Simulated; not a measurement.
# ZnAgF3, a composed functional: a self-consistent calculation at fixed positions

Program: an electronic-structure code (development build), plane waves with its own PAW datasets. The cell is strained, with displaced atoms. It was generated, and needn't be a real material.

## Input

Lengths are in Å, energies in eV and positions fractional. Keys for the starting density, mixing and convergence are left out.

```yaml
crystal:
  lattice:
    - [3.771363, 0.003524, -0.002209]
    - [0.003524, 3.772453, 0.000233]
    - [-0.002209, 0.000233, 3.768358]
  atoms:
    - { symbol: Zn, position: [0.547943, 0.508325, 0.493035] }
    - { symbol: Ag, position: [0.025312, 0.924675, 0.97958] }
    - { symbol: F, position: [0.504429, 0.545344, 0.965377] }
    - { symbol: F, position: [0.036157, 0.497488, 0.52299] }
    - { symbol: F, position: [0.552016, 0.933176, 0.495407] }
kpoints:
  mp_grid: { grid: [5, 5, 5], shift: [0.5, 0.5, 0.0] }
magnetization:
  spin_polarized: false
scf:
  occupations: { method: fermi_dirac, width: 0.0824 }
  lower_state_search: "off"
hamiltonian:
  pseudopotentials: { kind: paw }
  xc: { exchange: slater, correlation: pbe }
basis:
  ecutwfc: 420
```

## Result

- Free energy: -12969.6904 eV per cell, -2593.9381 eV per atom (its zero depends on the PAW datasets)
- Energy extrapolated to zero smearing: -12969.6900 eV per cell
- Valence electrons: 52
- k-points at the start of the run: 63
- Spin: not polarised

Electrons near each atom are the smooth valence density's integral over a sphere (radii in Å: Zn 1.40, Ag 1.40, F 0.96). The spheres may overlap, only waves up to 11 Å⁻¹ are summed, and the values aren't ionic charges.

| Atom | Electrons |
|---|---|
| Zn 1 | 13.73 |
| Ag 2 | 17.85 |
| F 3 | 6.75 |
| F 4 | 6.72 |
| F 5 | 6.84 |

Long-wave Fourier components of the smooth valence density, as its integral over the cell times exp(-iG·r), in electrons:

| h k l | d, Å | Re | Im |
|---|---|---|---|
| 0 1 0 | 3.772 | -2.67 | 11.1 |
| 1 0 0 | 3.771 | -0.42 | 1.21 |
| 0 0 1 | 3.768 | -1.03 | 3.42 |
| 1 1 0 | 2.670 | 13.2 | -0.12 |
| 1 0 -1 | 2.667 | 13.3 | -6.05 |
| 0 1 1 | 2.666 | 12.8 | 3.96 |
| 0 1 -1 | 2.666 | 14.6 | 4.46 |
| 1 -1 0 | 2.665 | 13.2 | -2.82 |
| 1 0 1 | 2.664 | 14.3 | -2.96 |
| 1 1 -1 | 2.179 | 15.2 | 2.25 |
| 1 1 1 | 2.178 | 14.5 | 4.78 |
| 1 -1 -1 | 2.177 | 11.9 | -7.79 |
| 1 -1 1 | 2.175 | 12.5 | -5.64 |
| 0 2 0 | 1.886 | 19.9 | 6.55 |

This state isn't known to be the ground state.
